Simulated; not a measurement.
# YPb3, a composed functional: a self-consistent calculation at fixed positions

Program: an electronic-structure code (development build), plane waves with its own PAW datasets. The cell is a known structure type with other elements put in, then strained and with its atoms displaced. It was generated, and needn't be a real material.

## Input

Lengths are in Å, energies in eV and positions fractional. Keys for the starting density, mixing and convergence are left out.

```yaml
crystal:
  lattice:
    - [4.86345, 0.024896, -0.008225]
    - [0.024896, 4.888323, 0.05809]
    - [-0.008225, 0.05809, 4.803502]
  atoms:
    - { symbol: "Y", position: [0.021827, 0.052331, 0.039501] }
    - { symbol: Pb, position: [0.943481, 0.460244, 0.536391] }
    - { symbol: Pb, position: [0.507286, 0.059987, 0.531958] }
    - { symbol: Pb, position: [0.499749, 0.494588, 0.01154] }
kpoints:
  mp_grid: { grid: [2, 2, 2], shift: [0, 0, 0] }
magnetization:
  spin_polarized: false
scf:
  occupations: { method: fermi_dirac }
hamiltonian:
  pseudopotentials: { kind: paw }
  xc: { preset: r2scan0, exx: 0.349 }
basis:
  ecutwfc: 500
```

## Result

The hybrid ran on the mesh above. Its free energy and density were then corrected to a 4×4×4 mesh, by adding the change that an r2SCAN run showed between the two meshes.

- Free energy: -39611.9938 eV per cell, -9902.9984 eV per atom (its zero depends on the PAW datasets)
- Valence electrons: 53
- k-points at the start of the run: 8
- Spin: not polarised

Electrons near each atom are the smooth valence density's integral over a sphere (radii in Å: Y 1.40, Pb 1.40). The spheres may overlap, only waves up to 11 Å⁻¹ are summed, and the values aren't ionic charges.

| Atom | Electrons |
|---|---|
| Y 1 | 8.72 |
| Pb 2 | 12.14 |
| Pb 3 | 12.11 |
| Pb 4 | 12.09 |

Long-wave Fourier components of the smooth valence density, as its integral over the cell times exp(-iG·r), in electrons:

| h k l | d, Å | Re | Im |
|---|---|---|---|
| 0 1 0 | 4.887 | -3.82 | -9.54 |
| 1 0 0 | 4.863 | -3.72 | 3.13 |
| 0 0 1 | 4.802 | -2.69 | 1.88 |
| 0 1 1 | 3.467 | -2.23 | 1.93 |
| 1 1 0 | 3.465 | -1.15 | -3.82 |
| 1 -1 0 | 3.430 | -2.31 | -2.75 |
| 1 0 -1 | 3.423 | -1.42 | -3.38 |
| 1 0 1 | 3.411 | -3.30 | -4.73 |
| 0 1 -1 | 3.385 | -3.46 | 3.94 |
| 1 1 1 | 2.829 | 22.9 | -4.94 |
| 1 -1 -1 | 2.817 | 23.9 | 8.16 |
| 1 1 -1 | 2.791 | 22.9 | 3.29 |
| 1 -1 1 | 2.766 | 25.0 | -0.91 |
| 0 2 0 | 2.443 | 18.2 | -3.31 |

This state isn't known to be the ground state.
